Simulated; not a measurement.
# BCe, r2SCAN: a self-consistent calculation at fixed positions

Program: an electronic-structure code (development build), plane waves with its own PAW datasets. The cell is a known structure type with other elements put in, at an estimated volume. It was generated, and needn't be a real material.

## Input

Lengths are in Å, energies in eV and positions fractional. Keys for the starting density, mixing and convergence are left out.

```yaml
crystal:
  lattice:
    - [3.440165, 0.0, 0.0]
    - [0.0, 3.440165, 0.0]
    - [0.0, 0.0, 3.440165]
  atoms:
    - { symbol: B, position: [0.0, 0.0, 0.0] }
    - { symbol: Ce, position: [0.5, 0.5, 0.5] }
kpoints:
  mp_grid: { grid: [5, 5, 5], shift: [0.5, 0.5, 0.5] }
magnetization:
  spin_polarized: false
scf:
  occupations: { method: fermi_dirac, width: 0.1038 }
  lower_state_search: standard
hamiltonian:
  pseudopotentials: { kind: paw }
  xc: r2scan
basis:
  ecutwfc: 500
```

## Result

- Free energy: -6745.5821 eV per cell, -3372.7911 eV per atom (its zero depends on the PAW datasets)
- Energy extrapolated to zero smearing: -6745.5075 eV per cell
- Valence electrons: 15
- k-points at the start of the run: 10
- Spin: not polarised

Electrons near each atom are the smooth valence density's integral over a sphere (radii in Å: B 1.15, Ce 1.40). The spheres may overlap, only waves up to 11 Å⁻¹ are summed, and the values aren't ionic charges.

| Atom | Electrons |
|---|---|
| B 1 | 2.35 |
| Ce 2 | 9.31 |

Long-wave Fourier components of the smooth valence density, as its integral over the cell times exp(-iG·r), in electrons:

| h k l | d, Å | Re | Im |
|---|---|---|---|
| 0 0 1 | 3.440 | -3.87 | 0.00 |
| 0 1 0 | 3.440 | -3.87 | 0.00 |
| 1 0 0 | 3.440 | -3.87 | 0.00 |
| 0 1 1 | 2.433 | 3.70 | 0.00 |
| 0 1 -1 | 2.433 | 3.70 | 0.00 |
| 1 0 1 | 2.433 | 3.70 | 0.00 |
| 1 0 -1 | 2.433 | 3.70 | 0.00 |
| 1 1 0 | 2.433 | 3.70 | 0.00 |
| 1 -1 0 | 2.433 | 3.70 | 0.00 |
| 1 1 1 | 1.986 | -1.23 | 0.00 |
| 1 1 -1 | 1.986 | -1.23 | 0.00 |
| 1 -1 1 | 1.986 | -1.23 | 0.00 |
| 1 -1 -1 | 1.986 | -1.23 | 0.00 |
| 0 0 2 | 1.720 | 0.64 | 0.00 |

This state isn't known to be the ground state.
